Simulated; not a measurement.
# P2Ni2Y, r2SCAN: a self-consistent calculation at fixed positions

Program: an electronic-structure code (development build), plane waves with its own PAW datasets. The cell matches entry 1538586 of the Crystallography Open Database, at 1.009 times its volume per atom.

## Input

Lengths are in Å, energies in eV and positions fractional. Keys for the starting density, mixing and convergence are left out.

```yaml
crystal:
  lattice:
    - [0.0, 3.870364, 0.0]
    - [3.870364, 0.0, 0.0]
    - [1.935182, 1.935182, -4.67974]
  atoms:
    - { symbol: P, position: [0.375, 0.375, 0.25] }
    - { symbol: P, position: [0.625, 0.625, 0.75] }
    - { symbol: Ni, position: [0.75, 0.25, 0.5] }
    - { symbol: Ni, position: [0.25, 0.75, 0.5] }
    - { symbol: "Y", position: [0.0, 0.0, 0.0] }
kpoints:
  mp_grid: { grid: [5, 5, 4], shift: [0.5, 0.5, 0.0] }
magnetization:
  spin_polarized: false
scf:
  occupations: { method: cold, width: 0.2225 }
  lower_state_search: "off"
hamiltonian:
  pseudopotentials: { kind: paw }
  xc: r2scan
basis:
  ecutwfc: 500
```

## Result

- Free energy: -17074.0806 eV per cell, -3414.8161 eV per atom (its zero depends on the PAW datasets)
- Energy extrapolated to zero smearing: -17074.0855 eV per cell
- Valence electrons: 57
- k-points at the start of the run: 33
- Spin: not polarised

Electrons near each atom are the smooth valence density's integral over a sphere (radii in Å: P 1.39, Ni 1.38, Y 1.40). The spheres may overlap, only waves up to 11 Å⁻¹ are summed, and the values aren't ionic charges.

| Atom | Electrons |
|---|---|
| P 1 | 5.07 |
| P 2 | 5.07 |
| Ni 3 | 18.27 |
| Ni 4 | 18.27 |
| Y 5 | 8.96 |

Long-wave Fourier components of the smooth valence density, as its integral over the cell times exp(-iG·r), in electrons:

| h k l | d, Å | Re | Im |
|---|---|---|---|
| 0 0 1 | 4.680 | -24.1 | 0.00 |
| 0 1 0 | 3.577 | 2.85 | 0.00 |
| 0 1 1 | 3.577 | 2.85 | 0.00 |
| 1 0 0 | 3.577 | 2.85 | 0.00 |
| 1 0 1 | 3.577 | 2.85 | 0.00 |
| 1 1 1 | 2.737 | -18.7 | 0.00 |
| 1 -1 0 | 2.737 | -18.7 | 0.00 |
| 0 1 2 | 2.429 | 5.32 | 0.00 |
| 0 1 -1 | 2.429 | 5.32 | 0.00 |
| 1 0 2 | 2.429 | 5.32 | 0.00 |
| 1 0 -1 | 2.429 | 5.32 | 0.00 |
| 1 1 0 | 2.362 | 27.6 | 0.00 |
| 1 1 2 | 2.362 | 27.6 | 0.00 |
| 1 -1 1 | 2.362 | 27.6 | 0.00 |

This state isn't known to be the ground state.
